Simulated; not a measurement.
# Pt3Er3In2, PBE: a self-consistent calculation at fixed positions

Program: an electronic-structure code (development build), plane waves with its own PAW datasets. The cell is a crystal's, with a point defect. It was generated, and needn't be a real material.

## Input

Lengths are in Å, energies in eV and positions fractional. Keys for the starting density, mixing and convergence are left out.

```yaml
crystal:
  lattice:
    - [7.261908, 0.032778, -0.069293]
    - [-3.602568, 6.622644, -0.099009]
    - [-0.034697, -0.077278, 3.690891]
  atoms:
    - { symbol: Pt, position: [0.319316, 0.669565, 0.02751], spin: 0.0 }
    - { symbol: Pt, position: [0.666823, 0.322313, 0.00348], spin: 0.0 }
    - { symbol: Er, position: [0.612988, 0.001262, 0.5099], spin: 3.0 }
    - { symbol: Er, position: [0.427913, 0.422581, 0.514032], spin: -3.0 }
    - { symbol: Er, position: [0.024114, 0.574617, 0.481172], spin: 3.0 }
    - { symbol: Pt, position: [0.010331, 0.021677, 0.491435], spin: 0.0 }
    - { symbol: In, position: [0.241629, 0.002645, 0.990465], spin: 0.0 }
    - { symbol: In, position: [0.758427, 0.770715, 0.005767], spin: 0.0 }
kpoints:
  mp_grid: { grid: [3, 3, 5], shift: [0.0, 0.5, 0.0] }
magnetization:
  spin_polarized: true
scf:
  occupations: { method: fermi_dirac }
hamiltonian:
  pseudopotentials: { kind: paw }
  xc: pbe
basis:
  ecutwfc: 420
```

## Result

- Free energy: -85032.2198 eV per cell, -10629.0275 eV per atom (its zero depends on the PAW datasets)
- Energy extrapolated to zero smearing: -85032.0084 eV per cell
- Valence electrons: 146
- k-points at the start of the run: 23
- Spin: collinear
- Total spin moment of the cell: about 2.6 μB

Electrons near each atom are the smooth valence density's integral over a sphere (radii in Å: Pt 1.40, Er 1.40, In 1.40). The spheres may overlap, only waves up to 11 Å⁻¹ are summed, and the values aren't ionic charges. The spin moments are the program's own, from other spheres that don't overlap.

| Atom | Electrons | Spin moment, μB |
|---|---|---|
| Pt 1 | 17.16 | 0.01 |
| Pt 2 | 17.04 | 0.00 |
| Er 3 | 20.04 | 2.56 |
| Er 4 | 19.99 | -2.57 |
| Er 5 | 20.06 | 2.57 |
| Pt 6 | 17.17 | 0.00 |
| In 7 | 11.75 | 0.00 |
| In 8 | 11.71 | 0.00 |

Long-wave Fourier components of the smooth valence density, as its integral over the cell times exp(-iG·r), in electrons:

| h k l | d, Å | Re | Im |
|---|---|---|---|
| 0 1 0 | 6.635 | -1.38 | 8.05 |
| 1 0 0 | 6.392 | -10.7 | -0.44 |
| 1 -1 0 | 6.348 | -4.41 | -3.67 |
| 1 1 0 | 3.791 | 14.2 | 25.6 |
| 1 -2 0 | 3.764 | 25.8 | 15.1 |
| 0 0 1 | 3.688 | -18.1 | -2.47 |
| 2 -1 0 | 3.630 | 0.76 | -15.8 |
| 0 2 0 | 3.317 | 31.3 | -2.02 |
| 0 1 -1 | 3.281 | -4.78 | 7.11 |
| 1 0 -1 | 3.246 | -10.0 | 2.79 |
| 2 0 0 | 3.196 | 8.32 | -10.2 |
| 1 -1 1 | 3.193 | -4.63 | -10.2 |
| 1 -1 -1 | 3.184 | -6.29 | -15.7 |
| 2 -2 0 | 3.174 | 33.0 | -5.40 |

This state isn't known to be the ground state. An open f shell has many self-consistent states, and a run often ends in a higher one.
